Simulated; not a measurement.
# ClLuS4Bi2, BLYP: a self-consistent calculation at fixed positions

Program: an electronic-structure code (development build), plane waves with its own PAW datasets. The cell is a known structure type with other elements put in, then strained and with its atoms displaced. It was generated, and needn't be a real material.

## Input

Lengths are in Å, energies in eV and positions fractional. Keys for the starting density, mixing and convergence are left out.

```yaml
crystal:
  lattice:
    - [4.361849, 0.022312, -0.089137]
    - [0.022312, 4.273662, 0.020233]
    - [-0.206476, 0.046867, 9.755843]
  atoms:
    - { symbol: Cl, position: [0.944601, 0.015216, 0.492791] }
    - { symbol: Lu, position: [0.976131, 0.022695, 0.033668] }
    - { symbol: S, position: [0.553203, 0.018925, 0.849025] }
    - { symbol: S, position: [0.991111, 0.479343, 0.871385] }
    - { symbol: S, position: [0.481273, 0.962935, 0.147066] }
    - { symbol: S, position: [0.039416, 0.505714, 0.134145] }
    - { symbol: Bi, position: [0.541002, 0.462957, 0.727132] }
    - { symbol: Bi, position: [0.516909, 0.505601, 0.287277] }
kpoints:
  mp_grid: { grid: [4, 4, 2], shift: [0.0, 0.0, 0.0] }
magnetization:
  spin_polarized: false
scf:
  occupations: { method: fermi_dirac }
  lower_state_search: "off"
hamiltonian:
  pseudopotentials: { kind: paw }
  xc: blyp
basis:
  ecutwfc: 420
```

## Result

- Free energy: -44317.9778 eV per cell, -5539.7472 eV per atom (its zero depends on the PAW datasets)
- Energy extrapolated to zero smearing: -44317.9725 eV per cell
- Valence electrons: 86
- k-points at the start of the run: 20
- Spin: not polarised

Electrons near each atom are the smooth valence density's integral over a sphere (radii in Å: Cl 1.28, Lu 1.40, S 1.32, Bi 1.40). The spheres may overlap, only waves up to 11 Å⁻¹ are summed, and the values aren't ionic charges.

| Atom | Electrons |
|---|---|
| Cl 1 | 6.14 |
| Lu 2 | 23.54 |
| S 3 | 5.74 |
| S 4 | 5.65 |
| S 5 | 5.77 |
| S 6 | 5.81 |
| Bi 7 | 13.03 |
| Bi 8 | 12.82 |

Long-wave Fourier components of the smooth valence density, as its integral over the cell times exp(-iG·r), in electrons:

| h k l | d, Å | Re | Im |
|---|---|---|---|
| 0 0 1 | 9.749 | 25.6 | -5.06 |
| 0 0 2 | 4.875 | 0.57 | -6.34 |
| 1 0 0 | 4.359 | 4.50 | 8.75 |
| 0 1 0 | 4.273 | 4.50 | -5.35 |
| 1 0 -1 | 4.042 | 22.2 | 4.79 |
| 0 1 1 | 3.928 | 20.8 | -6.02 |
| 1 0 1 | 3.919 | 15.9 | -3.49 |
| 0 1 -1 | 3.900 | 13.8 | 1.95 |
| 1 0 -2 | 3.319 | 38.4 | 9.04 |
| 0 0 3 | 3.250 | 8.94 | -12.4 |
| 0 1 2 | 3.229 | 34.2 | -9.53 |
| 0 1 -2 | 3.198 | 34.1 | 7.13 |
| 1 0 2 | 3.184 | 35.1 | -7.24 |
| 1 1 0 | 3.068 | 26.4 | 0.25 |

This state isn't known to be the ground state.
